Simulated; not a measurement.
# NaF6P, PBE: a self-consistent calculation at fixed positions

Program: an electronic-structure code (development build), plane waves with its own PAW datasets. The cell matches entry 1521416 of the Crystallography Open Database, at 0.977 times its volume per atom.

## Input

Lengths are in Å, energies in eV and positions fractional. Keys for the starting density, mixing and convergence are left out.

```yaml
crystal:
  lattice:
    - [0.0, 3.777502, 3.777502]
    - [3.777502, 0.0, 3.777502]
    - [3.777502, 3.777502, 0.0]
  atoms:
    - { symbol: Na, position: [0.5, 0.5, 0.5] }
    - { symbol: F, position: [0.7971, 0.2029, 0.2029] }
    - { symbol: F, position: [0.2029, 0.7971, 0.2029] }
    - { symbol: F, position: [0.2029, 0.7971, 0.7971] }
    - { symbol: F, position: [0.7971, 0.2029, 0.7971] }
    - { symbol: F, position: [0.2029, 0.2029, 0.7971] }
    - { symbol: F, position: [0.7971, 0.7971, 0.2029] }
    - { symbol: P, position: [0.0, 0.0, 0.0] }
kpoints:
  mp_grid: { grid: [4, 4, 4], shift: [0.0, 0.0, 0.0] }
magnetization:
  spin_polarized: false
scf:
  occupations: { method: fermi_dirac }
  lower_state_search: "off"
hamiltonian:
  pseudopotentials: { kind: paw }
  xc: pbe
total_charge: -1
basis:
  ecutwfc: 420
```

## Result

- Free energy: -7087.9702 eV per cell, -885.9963 eV per atom (its zero depends on the PAW datasets)
- Energy extrapolated to zero smearing: -7087.9456 eV per cell
- Valence electrons: 57
- k-points at the start of the run: 8
- Spin: not polarised

Electrons near each atom are the smooth valence density's integral over a sphere (radii in Å: Na 1.40, F 0.96, P 1.39). The spheres may overlap, only waves up to 11 Å⁻¹ are summed, and the values aren't ionic charges.

| Atom | Electrons |
|---|---|
| Na 1 | 8.49 |
| F 2 | 6.95 |
| F 3 | 6.95 |
| F 4 | 6.95 |
| F 5 | 6.95 |
| F 6 | 6.95 |
| F 7 | 6.95 |
| P 8 | 14.03 |

Long-wave Fourier components of the smooth valence density, as its integral over the cell times exp(-iG·r), in electrons:

| h k l | d, Å | Re | Im |
|---|---|---|---|
| 0 0 1 | 4.362 | 6.07 | 0.00 |
| 0 1 0 | 4.362 | 6.07 | 0.00 |
| 1 0 0 | 4.362 | 6.07 | 0.00 |
| 1 1 1 | 4.362 | 6.07 | 0.00 |
| 0 1 1 | 3.777 | 23.3 | 0.00 |
| 1 0 1 | 3.777 | 23.3 | 0.00 |
| 1 1 0 | 3.777 | 23.3 | 0.00 |
| 1 1 2 | 2.671 | 0.71 | 0.00 |
| 1 2 1 | 2.671 | 0.71 | 0.00 |
| 1 -1 0 | 2.671 | 0.71 | 0.00 |
| 2 1 1 | 2.671 | 0.71 | 0.00 |
| 0 1 -1 | 2.671 | 0.71 | 0.00 |
| 1 0 -1 | 2.671 | 0.71 | 0.00 |
| 1 2 2 | 2.278 | -6.89 | 0.00 |

This state isn't known to be the ground state.
